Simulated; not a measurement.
# Fe2Se4, a composed functional: a self-consistent calculation at fixed positions

Program: an electronic-structure code (development build), plane waves with its own PAW datasets. The cell matches entry 9017438 of the Crystallography Open Database, at 0.987 times its volume per atom.

## Input

Lengths are in Å, energies in eV and positions fractional. Keys for the starting density, mixing and convergence are left out.

```yaml
crystal:
  lattice:
    - [4.762733, 0.0, 0.0]
    - [0.0, 5.751742, 0.0]
    - [0.0, 0.0, 3.563437]
  atoms:
    - { symbol: Fe, position: [0.0, 0.0, 0.0], spin: 4.0 }
    - { symbol: Fe, position: [0.5, 0.5, 0.5], spin: 4.0 }
    - { symbol: Se, position: [0.2138, 0.3694, 0.0] }
    - { symbol: Se, position: [0.7862, 0.6306, 0.0] }
    - { symbol: Se, position: [0.7138, 0.1306, 0.5] }
    - { symbol: Se, position: [0.2862, 0.8694, 0.5] }
kpoints:
  mp_grid: { grid: [4, 3, 5], shift: [0, 0, 0] }
magnetization:
  spin_polarized: true
scf:
  occupations: { method: cold, width: 0.177 }
hamiltonian:
  pseudopotentials: { kind: paw }
  xc: { preset: r2scan0, exx: 0.246 }
basis:
  ecutwfc: 500
```

## Result

- Free energy: -30877.9387 eV per cell, -5146.3231 eV per atom (its zero depends on the PAW datasets)
- Energy extrapolated to zero smearing: -30877.9387 eV per cell
- Valence electrons: 96
- k-points at the start of the run: 18
- Spin: collinear, with every site's spin moment under 0.01 μB

Electrons near each atom are the smooth valence density's integral over a sphere (radii in Å: Fe 1.40, Se 1.40). The spheres may overlap, only waves up to 11 Å⁻¹ are summed, and the values aren't ionic charges.

| Atom | Electrons |
|---|---|
| Fe 1 | 16.20 |
| Fe 2 | 16.20 |
| Se 3 | 15.25 |
| Se 4 | 15.25 |
| Se 5 | 15.25 |
| Se 6 | 15.25 |

Long-wave Fourier components of the smooth valence density, as its integral over the cell times exp(-iG·r), in electrons:

| h k l | d, Å | Re | Im |
|---|---|---|---|
| 1 1 0 | 3.668 | 17.9 | 0.00 |
| 1 -1 0 | 3.668 | 17.9 | 0.00 |
| 0 1 1 | 3.029 | -6.60 | 0.00 |
| 0 1 -1 | 3.029 | -6.60 | 0.00 |
| 0 2 0 | 2.876 | 19.5 | 0.00 |
| 1 0 1 | 2.853 | 31.8 | 0.00 |
| 1 0 -1 | 2.853 | 31.8 | 0.00 |
| 1 1 1 | 2.556 | -27.6 | 0.00 |
| 1 1 -1 | 2.556 | -27.6 | 0.00 |
| 1 -1 1 | 2.556 | 27.6 | 0.00 |
| 1 -1 -1 | 2.556 | 27.6 | 0.00 |
| 1 2 0 | 2.462 | 36.6 | 0.00 |
| 1 -2 0 | 2.462 | -36.6 | 0.00 |
| 2 0 0 | 2.381 | -13.6 | 0.00 |

This state isn't known to be the ground state.
